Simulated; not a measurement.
# Cr2N6, r2SCAN: a self-consistent calculation at fixed positions

Program: an electronic-structure code (development build), plane waves with its own PAW datasets. The cell is a known structure type with other elements put in, at an estimated volume. It was generated, and needn't be a real material.

## Input

Lengths are in Å, energies in eV and positions fractional. Keys for the starting density, mixing and convergence are left out.

```yaml
crystal:
  lattice:
    - [2.403239, 4.16253, 0.0]
    - [-2.403239, 4.16253, 0.0]
    - [0.0, -2.77502, 4.245881]
  atoms:
    - { symbol: Cr, position: [0.0, 0.0, 0.0], spin: 3.0 }
    - { symbol: Cr, position: [0.5, 0.5, 0.5], spin: -3.0 }
    - { symbol: "N", position: [0.8653, 0.6347, 0.75], spin: 0.0 }
    - { symbol: "N", position: [0.25, 0.8653, 0.75], spin: 0.0 }
    - { symbol: "N", position: [0.6347, 0.25, 0.75], spin: 0.0 }
    - { symbol: "N", position: [0.1347, 0.3653, 0.25], spin: 0.0 }
    - { symbol: "N", position: [0.75, 0.1347, 0.25], spin: 0.0 }
    - { symbol: "N", position: [0.3653, 0.75, 0.25], spin: 0.0 }
kpoints:
  mp_grid: { grid: [5, 5, 4], shift: [0.5, 0.5, 0.0] }
magnetization:
  spin_polarized: true
scf:
  occupations: { method: fermi_dirac, width: 0.0919 }
hamiltonian:
  pseudopotentials: { kind: paw }
  xc: r2scan
basis:
  ecutwfc: 500
```

## Result

- Free energy: -9064.1303 eV per cell, -1133.0163 eV per atom (its zero depends on the PAW datasets)
- Energy extrapolated to zero smearing: -9064.1261 eV per cell
- Valence electrons: 58
- k-points at the start of the run: 51
- Spin: collinear
- Total spin moment of the cell: about 6.0 μB

Electrons near each atom are the smooth valence density's integral over a sphere (radii in Å: Cr 1.40, N 1.02). The spheres may overlap, only waves up to 11 Å⁻¹ are summed, and the values aren't ionic charges. The spin moments are the program's own, from other spheres that don't overlap.

| Atom | Electrons | Spin moment, μB |
|---|---|---|
| Cr 1 | 15.78 | -1.11 |
| Cr 2 | 15.78 | -1.11 |
| N 3 | 4.70 | 1.11 |
| N 4 | 4.70 | 1.11 |
| N 5 | 4.70 | 1.11 |
| N 6 | 4.70 | 1.11 |
| N 7 | 4.70 | 1.11 |
| N 8 | 4.70 | 1.11 |

Long-wave Fourier components of the smooth valence density, as its integral over the cell times exp(-iG·r), in electrons:

| h k l | d, Å | Re | Im |
|---|---|---|---|
| 0 1 -1 | 3.484 | 24.0 | 0.00 |
| 1 1 0 | 3.484 | 24.0 | 0.00 |
| 1 0 -1 | 3.484 | 24.0 | 0.00 |
| 0 1 1 | 2.529 | 13.6 | 0.00 |
| 1 0 1 | 2.529 | 13.6 | 0.00 |
| 1 1 -2 | 2.529 | 13.6 | 0.00 |
| 1 2 -1 | 2.403 | 8.44 | 0.00 |
| 1 -1 0 | 2.403 | 8.44 | 0.00 |
| 2 1 -1 | 2.403 | 8.44 | 0.00 |
| 0 0 2 | 2.123 | 0.51 | 0.00 |
| 1 2 0 | 2.091 | 10.0 | 0.00 |
| 1 2 -2 | 2.091 | -10.0 | 0.00 |
| 1 -1 1 | 2.091 | 10.0 | 0.00 |
| 1 -1 -1 | 2.091 | -10.0 | 0.00 |

This state isn't known to be the ground state.
